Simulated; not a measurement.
# CsF6Nb, r2SCAN: a self-consistent calculation at fixed positions

Program: an electronic-structure code (development build), plane waves with its own PAW datasets. The cell is strained, with displaced atoms. It was generated, and needn't be a real material.

## Input

Lengths are in Å, energies in eV and positions fractional. Keys for the starting density, mixing and convergence are left out.

```yaml
crystal:
  lattice:
    - [3.965657, 2.314637, 2.858232]
    - [-3.90524, 2.354707, 2.737449]
    - [0.064911, -4.569792, 2.714753]
  atoms:
    - { symbol: Cs, position: [0.00197, 0.993737, 0.989497] }
    - { symbol: F, position: [0.218338, 0.59586, 0.313742] }
    - { symbol: F, position: [0.290111, 0.198766, 0.610725] }
    - { symbol: F, position: [0.563529, 0.310541, 0.213773] }
    - { symbol: F, position: [0.814068, 0.396901, 0.67368] }
    - { symbol: F, position: [0.696703, 0.782788, 0.419584] }
    - { symbol: F, position: [0.414373, 0.669073, 0.774328] }
    - { symbol: Nb, position: [0.492774, 0.477906, 0.501855] }
kpoints:
  mp_grid: { grid: [4, 4, 4], shift: [0.5, 0.0, 0.0] }
magnetization:
  spin_polarized: false
scf:
  occupations: { method: gaussian, width: 0.0335 }
  lower_state_search: "off"
hamiltonian:
  pseudopotentials: { kind: paw }
  xc: r2scan
basis:
  ecutwfc: 500
```

## Result

- Free energy: -15117.1990 eV per cell, -1889.6499 eV per atom (its zero depends on the PAW datasets)
- Energy extrapolated to zero smearing: -15117.1990 eV per cell
- Valence electrons: 64
- k-points at the start of the run: 32
- Spin: not polarised

Electrons near each atom are the smooth valence density's integral over a sphere (radii in Å: Cs 1.40, F 0.96, Nb 1.40). The spheres may overlap, only waves up to 11 Å⁻¹ are summed, and the values aren't ionic charges.

| Atom | Electrons |
|---|---|
| Cs 1 | 6.68 |
| F 2 | 6.76 |
| F 3 | 6.74 |
| F 4 | 6.85 |
| F 5 | 6.73 |
| F 6 | 6.73 |
| F 7 | 6.84 |
| Nb 8 | 12.66 |

Long-wave Fourier components of the smooth valence density, as the integral over the cell of the density times exp(-iG·r), in electrons:

| h k l | d, Å | Re | Im |
|---|---|---|---|
| 1 0 0 | 5.366 | -15.2 | -1.84 |
| 0 1 0 | 5.255 | -16.4 | -1.46 |
| 0 0 1 | 5.247 | -17.7 | 1.41 |
| 0 1 -1 | 3.991 | 11.1 | -0.03 |
| 1 0 -1 | 3.954 | 10.6 | -1.96 |
| 1 -1 0 | 3.934 | 13.1 | 0.07 |
| 1 1 0 | 3.597 | 12.8 | 1.26 |
| 1 0 1 | 3.577 | 12.4 | 1.03 |
| 0 1 1 | 3.486 | 14.2 | 0.66 |
| 1 1 -1 | 3.215 | -10.3 | 1.22 |
| 1 -1 1 | 3.190 | -9.16 | -0.08 |
| 1 -1 -1 | 3.107 | -6.05 | -0.66 |
| 1 1 1 | 2.769 | 20.4 | 0.28 |
| 2 0 0 | 2.683 | -2.78 | 2.36 |

This state isn't known to be the ground state.
